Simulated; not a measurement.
# KCu2Se2, a composed functional: a self-consistent calculation at fixed positions

Program: an electronic-structure code (development build), plane waves with its own PAW datasets. The cell matches entry 1533603 of the Crystallography Open Database, at 1.039 times its volume per atom.

## Input

Lengths are in Å, energies in eV and positions fractional. Keys for the starting density, mixing and convergence are left out.

```yaml
crystal:
  lattice:
    - [-2.863356, 2.877536, 0.0]
    - [2.863356, 0.0, 6.909226]
    - [2.863356, 2.877536, 0.0]
  atoms:
    - { symbol: K, position: [0.5, 0.0, 0.5] }
    - { symbol: Cu, position: [0.25, 0.5, 0.25] }
    - { symbol: Cu, position: [0.75, 0.5, 0.75] }
    - { symbol: Se, position: [0.1428, 0.2856, 0.8572] }
    - { symbol: Se, position: [0.8572, 0.7144, 0.1428] }
kpoints:
  mp_grid: { grid: [5, 3, 5], shift: [0.5, 0.0, 0.5] }
magnetization:
  spin_polarized: false
scf:
  occupations: { method: fermi_dirac, width: 0.1086 }
  lower_state_search: "off"
hamiltonian:
  pseudopotentials: { kind: paw }
  xc: { exchange: { pbe: 0.39, b88: 0.61 }, correlation: pbe }
basis:
  ecutwfc: 420
```

## Result

- Free energy: -25755.9472 eV per cell, -5151.1894 eV per atom (its zero depends on the PAW datasets)
- Energy extrapolated to zero smearing: -25755.8809 eV per cell
- Valence electrons: 79
- k-points at the start of the run: 24
- Spin: not polarised

Electrons near each atom are the smooth valence density's integral over a sphere (radii in Å: K 1.40, Cu 1.40, Se 1.40). The spheres may overlap, only waves up to 11 Å⁻¹ are summed, and the values aren't ionic charges.

| Atom | Electrons |
|---|---|
| K 1 | 7.75 |
| Cu 2 | 18.41 |
| Cu 3 | 18.41 |
| Se 4 | 15.03 |
| Se 5 | 15.03 |

Long-wave Fourier components of the smooth valence density, as its integral over the cell times exp(-iG·r), in electrons:

| h k l | d, Å | Re | Im |
|---|---|---|---|
| 0 1 0 | 6.909 | -34.6 | 0.00 |
| 0 0 1 | 3.895 | 9.59 | 0.00 |
| 0 1 1 | 3.895 | 9.59 | 0.00 |
| 1 0 0 | 3.895 | 9.59 | 0.00 |
| 1 -1 0 | 3.895 | 9.59 | 0.00 |
| 0 2 0 | 3.455 | 15.0 | 0.00 |
| 0 1 -1 | 3.046 | -24.8 | 0.00 |
| 0 2 1 | 3.046 | -24.8 | 0.00 |
| 1 1 0 | 3.046 | -24.8 | 0.00 |
| 1 -2 0 | 3.046 | -24.8 | 0.00 |
| 1 0 1 | 2.877 | -2.49 | 0.00 |
| 1 -1 -1 | 2.863 | -2.52 | 0.00 |
| 1 -1 1 | 2.656 | 27.5 | 0.00 |
| 1 1 1 | 2.656 | 27.5 | 0.00 |

This state isn't known to be the ground state.
